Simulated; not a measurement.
# Ag4Cd4, PBEsol: a self-consistent calculation at fixed positions

Program: an electronic-structure code (development build), plane waves with its own PAW datasets. The cell is a known structure type with other elements put in, at an estimated volume, with no exact symmetry. It was generated, and needn't be a real material.

## Input

Lengths are in Å, energies in eV and positions fractional. Keys for the starting density, mixing and convergence are left out.

```yaml
crystal:
  lattice:
    - [6.60529012, 3.28469547, -0.05067876]
    - [-0.05973385, 6.68885962, -0.00722623]
    - [-0.02353233, -0.00361311, 3.33085808]
  atoms:
    - { symbol: Ag, position: [0.987614, 0.010779, 0.993045] }
    - { symbol: Ag, position: [0.985877, 0.503946, 0.999891] }
    - { symbol: Ag, position: [0.506871, 0.260265, 0.988336] }
    - { symbol: Ag, position: [0.49992, 0.750837, 0.00731] }
    - { symbol: Cd, position: [0.249514, 0.128091, 0.498831] }
    - { symbol: Cd, position: [0.249891, 0.623537, 0.515053] }
    - { symbol: Cd, position: [0.749257, 0.374944, 0.499987] }
    - { symbol: Cd, position: [0.759022, 0.859583, 0.49603] }
kpoints:
  mp_grid: { grid: [3, 3, 5], shift: [0.0, 0.5, 0.0] }
magnetization:
  spin_polarized: false
scf:
  occupations: { method: fermi_dirac }
  lower_state_search: "off"
hamiltonian:
  pseudopotentials: { kind: paw }
  xc: pbesol
basis:
  ecutwfc: 420
```

## Result

- Free energy: -62825.8716 eV per cell, -7853.2340 eV per atom (its zero depends on the PAW datasets)
- Energy extrapolated to zero smearing: -62825.8444 eV per cell
- Valence electrons: 156
- k-points at the start of the run: 23
- Spin: not polarised

Electrons near each atom are the smooth valence density's integral over a sphere (radii in Å: Ag 1.40, Cd 1.40). The spheres may overlap, only waves up to 11 Å⁻¹ are summed, and the values aren't ionic charges.

| Atom | Electrons |
|---|---|
| Ag 1 | 18.09 |
| Ag 2 | 18.12 |
| Ag 3 | 18.08 |
| Ag 4 | 18.09 |
| Cd 5 | 18.76 |
| Cd 6 | 18.77 |
| Cd 7 | 18.85 |
| Cd 8 | 18.81 |

Long-wave Fourier components of the smooth valence density, as its integral over the cell times exp(-iG·r), in electrons:

| h k l | d, Å | Re | Im |
|---|---|---|---|
| 1 0 0 | 6.634 | 0.91 | 3.59 |
| 0 1 0 | 6.016 | -2.68 | 0.10 |
| 1 1 0 | 5.929 | 1.01 | -1.13 |
| 1 -1 0 | 3.720 | 2.07 | -1.02 |
| 2 1 0 | 3.659 | -2.00 | -0.22 |
| 1 2 0 | 3.344 | -3.36 | -4.53 |
| 0 0 1 | 3.331 | -3.27 | 1.87 |
| 2 0 0 | 3.317 | -3.61 | 4.72 |
| 0 2 0 | 3.008 | -2.91 | -0.81 |
| 1 0 -1 | 2.994 | -2.21 | 2.40 |
| 2 2 0 | 2.965 | 1.57 | 4.69 |
| 1 0 1 | 2.960 | 0.63 | 2.77 |
| 0 1 1 | 2.919 | 1.23 | -1.72 |
| 1 1 -1 | 2.914 | 4.09 | -2.44 |

This state isn't known to be the ground state.
